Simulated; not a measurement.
# K4Na2F12Mo2, RPBE: a self-consistent calculation at fixed positions

Program: an electronic-structure code (development build), plane waves with its own PAW datasets. The cell is disordered. It was generated, and needn't be a real material.

## Input

Lengths are in Å, energies in eV and positions fractional. Keys for the starting density, mixing and convergence are left out.

```yaml
crystal:
  lattice:
    - [6.113393, -1.070216, -1.448286]
    - [0.224843, 7.744743, 0.133534]
    - [-0.647255, -0.23013, 6.822379]
  atoms:
    - { symbol: K, position: [0.754353, 0.699507, 0.287913] }
    - { symbol: K, position: [0.77504, 0.257542, 0.269737] }
    - { symbol: K, position: [0.118643, 0.233488, 0.764812] }
    - { symbol: K, position: [0.225818, 0.078845, 0.253777] }
    - { symbol: Na, position: [0.456982, 0.950955, 0.934059] }
    - { symbol: Na, position: [0.654388, 0.98107, 0.585101] }
    - { symbol: F, position: [0.732762, 0.604847, 0.922067] }
    - { symbol: F, position: [0.856507, 0.363127, 0.928094] }
    - { symbol: F, position: [0.322014, 0.530534, 0.711127] }
    - { symbol: F, position: [0.213763, 0.712546, 0.47034] }
    - { symbol: F, position: [0.852326, 0.907451, 0.032087] }
    - { symbol: F, position: [0.479289, 0.695587, 0.58983] }
    - { symbol: F, position: [0.437133, 0.184947, 0.63114] }
    - { symbol: F, position: [0.401736, 0.344938, 0.103578] }
    - { symbol: F, position: [0.603601, 0.244574, 0.874965] }
    - { symbol: F, position: [0.389995, 0.768205, 0.339287] }
    - { symbol: F, position: [0.499011, 0.432705, 0.914549] }
    - { symbol: F, position: [0.679064, 0.787458, 0.831157] }
    - { symbol: Mo, position: [0.634746, 0.447936, 0.618107] }
    - { symbol: Mo, position: [0.999828, 0.75814, 0.771045] }
kpoints:
  mp_grid: { grid: [3, 3, 3], shift: [0.0, 0.0, 0.0] }
magnetization:
  spin_polarized: false
scf:
  occupations: { method: tetrahedron }
  lower_state_search: "off"
hamiltonian:
  pseudopotentials: { kind: paw }
  xc: rpbe
basis:
  ecutwfc: 420
```

## Result

- Free energy: -28762.4270 eV per cell, -1438.1213 eV per atom (its zero depends on the PAW datasets)
- Valence electrons: 166
- k-points at the start of the run: 14
- Spin: not polarised

Electrons near each atom are the smooth valence density's integral over a sphere (radii in Å: K 1.40, Na 1.40, F 0.96, Mo 1.40). The spheres may overlap, only waves up to 11 Å⁻¹ are summed, and the values aren't ionic charges.

| Atom | Electrons |
|---|---|
| K 1 | 7.92 |
| K 2 | 7.91 |
| K 3 | 7.93 |
| K 4 | 7.90 |
| Na 5 | 8.31 |
| Na 6 | 8.41 |
| F 7 | 6.75 |
| F 8 | 6.71 |
| F 9 | 6.64 |
| F 10 | 6.67 |
| F 11 | 6.73 |
| F 12 | 6.71 |
| F 13 | 6.74 |
| F 14 | 6.69 |
| F 15 | 6.79 |
| F 16 | 6.72 |
| F 17 | 6.68 |
| F 18 | 6.82 |
| Mo 19 | 12.18 |
| Mo 20 | 12.19 |

Long-wave Fourier components of the smooth valence density, as the integral over the cell of the density times exp(-iG·r), in electrons:

| h k l | d, Å | Re | Im |
|---|---|---|---|
| 0 1 0 | 7.651 | -9.44 | 8.98 |
| 0 0 1 | 6.502 | 6.56 | 35.1 |
| 1 0 0 | 5.981 | -32.0 | 18.7 |
| 1 0 -1 | 5.323 | 15.2 | 21.9 |
| 0 1 -1 | 5.129 | 2.82 | 0.31 |
| 1 -1 0 | 5.120 | 11.4 | -14.6 |
| 0 1 1 | 4.796 | -0.96 | -25.0 |
| 1 -1 -1 | 4.554 | 9.43 | -16.9 |
| 1 1 0 | 4.388 | 4.36 | 1.10 |
| 1 1 -1 | 4.205 | 2.51 | 7.03 |
| 1 0 1 | 3.837 | -1.18 | 5.04 |
| 0 2 0 | 3.825 | -23.5 | 9.64 |
| 1 -1 1 | 3.642 | 15.7 | -5.31 |
| 1 -2 0 | 3.482 | 2.29 | 5.65 |

This state isn't known to be the ground state.
